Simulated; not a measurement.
# O9K3, PBE: a self-consistent calculation at fixed positions

Program: an electronic-structure code (development build), plane waves with its own PAW datasets. The cell is a known structure type with other elements put in, then strained and with its atoms displaced. It was generated, and needn't be a real material.

## Input

Lengths are in Å, energies in eV and positions fractional. Keys for the starting density, mixing and convergence are left out.

```yaml
crystal:
  lattice:
    - [0.005004, 5.487523, -0.033726]
    - [5.466884, 0.005004, -0.055451]
    - [2.801301, 2.786014, -6.642539]
  atoms:
    - { symbol: O, position: [0.403817, 0.707898, 0.211709] }
    - { symbol: O, position: [0.292767, 0.58963, 0.794805] }
    - { symbol: O, position: [0.393241, 0.089508, 0.204225] }
    - { symbol: O, position: [0.910778, 0.607811, 0.781569] }
    - { symbol: O, position: [0.220276, 0.43447, 0.55925] }
    - { symbol: O, position: [0.567501, 0.774924, 0.447919] }
    - { symbol: O, position: [0.225514, 0.01276, 0.562834] }
    - { symbol: O, position: [0.986539, 0.760315, 0.44862] }
    - { symbol: K, position: [0.865575, 0.355299, 0.266506] }
    - { symbol: K, position: [0.622925, 0.117187, 0.74316] }
    - { symbol: K, position: [0.00444, 0.991214, 0.000241] }
    - { symbol: O, position: [0.486981, 0.509388, 0.007785] }
kpoints:
  mp_grid: { grid: [4, 4, 3], shift: [0.0, 0.0, 0.0] }
magnetization:
  spin_polarized: false
scf:
  occupations: { method: fermi_dirac }
  lower_state_search: "off"
hamiltonian:
  pseudopotentials: { kind: paw }
  xc: pbe
basis:
  ecutwfc: 420
```

## Result

- Free energy: -9687.7668 eV per cell, -807.3139 eV per atom (its zero depends on the PAW datasets)
- Energy extrapolated to zero smearing: -9687.5993 eV per cell
- Valence electrons: 81
- k-points at the start of the run: 26
- Spin: not polarised

Electrons near each atom are the smooth valence density's integral over a sphere (radii in Å: O 0.95, K 1.40). The spheres may overlap, only waves up to 11 Å⁻¹ are summed, and the values aren't ionic charges.

| Atom | Electrons |
|---|---|
| O 1 | 5.16 |
| O 2 | 5.15 |
| O 3 | 5.16 |
| O 4 | 5.14 |
| O 5 | 5.12 |
| O 6 | 5.12 |
| O 7 | 5.13 |
| O 8 | 5.12 |
| K 9 | 7.79 |
| K 10 | 7.79 |
| K 11 | 7.80 |
| O 12 | 5.15 |

Long-wave Fourier components of the smooth valence density, as the integral over the cell of the density times exp(-iG·r), in electrons:

| h k l | d, Å | Re | Im |
|---|---|---|---|
| 0 0 1 | 6.597 | -3.45 | 0.42 |
| 1 0 1 | 5.088 | -1.45 | 6.04 |
| 0 1 1 | 5.086 | -1.06 | -6.31 |
| 1 0 0 | 5.045 | -2.06 | -7.27 |
| 0 1 0 | 5.014 | -1.52 | 7.20 |
| 1 1 1 | 3.876 | -3.21 | -1.16 |
| 1 -1 0 | 3.869 | -3.08 | 0.71 |
| 0 1 2 | 3.460 | -2.65 | 2.09 |
| 1 0 2 | 3.452 | -3.01 | -1.62 |
| 1 0 -1 | 3.412 | -3.58 | -0.02 |
| 0 1 -1 | 3.393 | -1.07 | -1.48 |
| 1 1 2 | 3.375 | 4.62 | 0.79 |
| 1 -1 -1 | 3.346 | 5.13 | 0.29 |
| 1 -1 1 | 3.329 | 5.78 | 0.52 |

This state isn't known to be the ground state.
